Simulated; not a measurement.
# Np4, a composed functional: a self-consistent calculation at fixed positions

Program: an electronic-structure code (development build), plane waves with its own PAW datasets. The cell is a known structure type with other elements put in, at an estimated volume. It was generated, and needn't be a real material.

## Input

Lengths are in Å, energies in eV and positions fractional. Keys for the starting density, mixing and convergence are left out.

```yaml
crystal:
  lattice:
    - [1.638386, 2.837766, 0.0]
    - [-1.638386, 2.837766, 0.0]
    - [0.0, 0.0, 10.611309]
  atoms:
    - { symbol: Np, position: [0.0, 0.0, 0.0] }
    - { symbol: Np, position: [0.0, 0.0, 0.5] }
    - { symbol: Np, position: [0.33333, 0.33334, 0.75] }
    - { symbol: Np, position: [0.66666, 0.66667, 0.25] }
kpoints:
  mp_grid: { grid: [6, 6, 2], shift: [0.0, 0.0, 0.0] }
magnetization:
  spin_polarized: false
scf:
  occupations: { method: fermi_dirac }
  lower_state_search: "off"
hamiltonian:
  pseudopotentials: { kind: paw }
  xc:
    exchange: { pbe: { weight: 1.0, kappa: 0.615, mu: 0.1398 } }
    correlation: pbe
basis:
  ecutwfc: 420
```

## Result

- Free energy: -57551.7846 eV per cell, -14387.9461 eV per atom (its zero depends on the PAW datasets)
- Energy extrapolated to zero smearing: -57551.3210 eV per cell
- Valence electrons: 60
- k-points at the start of the run: 14
- Spin: not polarised

Electrons near each atom are the smooth valence density's integral over a sphere (radii in Å: Np 1.40). The spheres may overlap, only waves up to 11 Å⁻¹ are summed, and the values aren't ionic charges.

| Atom | Electrons |
|---|---|
| Np 1 | 12.28 |
| Np 2 | 12.28 |
| Np 3 | 12.28 |
| Np 4 | 12.28 |

Long-wave Fourier components of the smooth valence density, as the integral over the cell of the density times exp(-iG·r), in electrons:

| h k l | d, Å | Re | Im |
|---|---|---|---|
| 0 1 0 | 2.838 | 5.92 | 0.00 |
| 1 0 0 | 2.838 | 5.92 | 0.00 |
| 1 1 0 | 2.838 | 5.92 | 0.00 |
| 0 1 1 | 2.741 | 9.67 | 0.00 |
| 0 1 -1 | 2.741 | -9.67 | 0.00 |
| 1 0 1 | 2.741 | 9.67 | 0.00 |
| 1 0 -1 | 2.741 | -9.67 | 0.00 |
| 1 1 1 | 2.741 | -9.67 | 0.00 |
| 1 1 -1 | 2.741 | 9.67 | 0.00 |
| 0 0 4 | 2.653 | 21.0 | 0.00 |
| 0 1 2 | 2.502 | 14.1 | 0.00 |
| 0 1 -2 | 2.502 | 14.1 | 0.00 |
| 1 0 2 | 2.502 | 14.1 | 0.00 |
| 1 0 -2 | 2.502 | 14.1 | 0.00 |

This state isn't known to be the ground state.
